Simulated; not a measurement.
# ErSb, RPBE: a self-consistent calculation at fixed positions

Program: an electronic-structure code (development build), plane waves with its own PAW datasets. The cell is a known structure type with other elements put in, at an estimated volume. It was generated, and needn't be a real material.

## Input

Lengths are in Å, energies in eV and positions fractional. Keys for the starting density, mixing and convergence are left out.

```yaml
crystal:
  lattice:
    - [0.0, 2.991538, 2.991538]
    - [2.991538, 0.0, 2.991538]
    - [2.991538, 2.991538, 0.0]
  atoms:
    - { symbol: Er, position: [0.0, 0.0, 0.0] }
    - { symbol: Sb, position: [0.5, 0.5, 0.5] }
kpoints:
  mp_grid: { grid: [5, 5, 5], shift: [0.0, 0.0, 0.0] }
magnetization:
  spin_polarized: false
scf:
  occupations: { method: gaussian, width: 0.0133 }
  lower_state_search: "off"
hamiltonian:
  pseudopotentials: { kind: paw }
  xc: rpbe
basis:
  ecutwfc: 420
```

## Result

- Free energy: -18592.2344 eV per cell, -9296.1172 eV per atom (its zero depends on the PAW datasets)
- Energy extrapolated to zero smearing: -18592.2333 eV per cell
- Valence electrons: 37
- k-points at the start of the run: 10
- Spin: not polarised

Electrons near each atom are the smooth valence density's integral over a sphere (radii in Å: Er 1.40, Sb 1.40). The spheres may overlap, only waves up to 11 Å⁻¹ are summed, and the values aren't ionic charges.

| Atom | Electrons |
|---|---|
| Er 1 | 20.07 |
| Sb 2 | 13.35 |

Long-wave Fourier components of the smooth valence density, as its integral over the cell times exp(-iG·r), in electrons:

| h k l | d, Å | Re | Im |
|---|---|---|---|
| 0 0 1 | 3.454 | 5.84 | 0.00 |
| 0 1 0 | 3.454 | 5.84 | 0.00 |
| 1 0 0 | 3.454 | 5.84 | 0.00 |
| 1 1 1 | 3.454 | 5.84 | 0.00 |
| 0 1 1 | 2.991 | 23.4 | 0.00 |
| 1 0 1 | 2.991 | 23.4 | 0.00 |
| 1 1 0 | 2.991 | 23.4 | 0.00 |
| 0 1 -1 | 2.115 | 17.1 | 0.00 |
| 1 0 -1 | 2.115 | 17.1 | 0.00 |
| 1 1 2 | 2.115 | 17.1 | 0.00 |
| 1 2 1 | 2.115 | 17.1 | 0.00 |
| 1 -1 0 | 2.115 | 17.1 | 0.00 |
| 2 1 1 | 2.115 | 17.1 | 0.00 |
| 0 1 2 | 1.804 | 3.96 | 0.00 |

This state isn't known to be the ground state.
